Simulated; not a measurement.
# Ru2In4, PBEsol: a self-consistent calculation at fixed positions

Program: an electronic-structure code (development build), plane waves with its own PAW datasets. The cell is a known structure type with other elements put in, then strained and with its atoms displaced. It was generated, and needn't be a real material.

## Input

Lengths are in Å, energies in eV and positions fractional. Keys for the starting density, mixing and convergence are left out.

```yaml
crystal:
  lattice:
    - [-0.050359, -0.065411, 5.420433]
    - [3.235286, -3.265975, 2.719442]
    - [3.273519, 3.253849, -2.781176]
  atoms:
    - { symbol: Ru, position: [0.258749, 0.989301, 0.003884] }
    - { symbol: Ru, position: [0.75123, 0.009789, 0.003554] }
    - { symbol: In, position: [0.669083, 0.505338, 0.834206] }
    - { symbol: In, position: [0.153556, 0.185095, 0.501762] }
    - { symbol: In, position: [0.331854, 0.498048, 0.180212] }
    - { symbol: In, position: [0.837265, 0.808707, 0.503852] }
kpoints:
  mp_grid: { grid: [5, 4, 4], shift: [0.0, 0.5, 0.5] }
magnetization:
  spin_polarized: false
scf:
  occupations: { method: fermi_dirac, width: 0.0754 }
  lower_state_search: "off"
hamiltonian:
  pseudopotentials: { kind: paw }
  xc: pbesol
basis:
  ecutwfc: 420
```

## Result

- Free energy: -33734.2802 eV per cell, -5622.3800 eV per atom (its zero depends on the PAW datasets)
- Energy extrapolated to zero smearing: -33734.2202 eV per cell
- Valence electrons: 84
- k-points at the start of the run: 40
- Spin: not polarised

Electrons near each atom are the smooth valence density's integral over a sphere (radii in Å: Ru 1.40, In 1.40). The spheres may overlap, only waves up to 11 Å⁻¹ are summed, and the values aren't ionic charges.

| Atom | Electrons |
|---|---|
| Ru 1 | 15.23 |
| Ru 2 | 15.22 |
| In 3 | 11.61 |
| In 4 | 11.61 |
| In 5 | 11.60 |
| In 6 | 11.60 |

Long-wave Fourier components of the smooth valence density, as its integral over the cell times exp(-iG·r), in electrons:

| h k l | d, Å | Re | Im |
|---|---|---|---|
| 0 1 0 | 4.592 | 13.1 | 0.43 |
| 0 0 1 | 4.573 | 14.9 | -0.67 |
| 1 0 -1 | 4.203 | -0.49 | -0.04 |
| 1 1 -1 | 4.201 | 1.23 | 0.38 |
| 1 1 0 | 4.126 | -0.90 | -0.67 |
| 1 0 0 | 4.100 | 0.49 | 0.34 |
| 0 1 1 | 3.254 | 6.66 | 0.00 |
| 0 1 -1 | 3.227 | 7.43 | 0.08 |
| 2 1 -1 | 2.709 | 9.84 | 2.35 |
| 1 0 -2 | 2.587 | 19.6 | 1.58 |
| 1 1 -2 | 2.580 | -19.7 | -1.61 |
| 1 -1 -1 | 2.570 | -21.0 | -0.69 |
| 1 2 -1 | 2.568 | 21.9 | 1.23 |
| 1 2 0 | 2.558 | -16.6 | -0.76 |

This state isn't known to be the ground state.
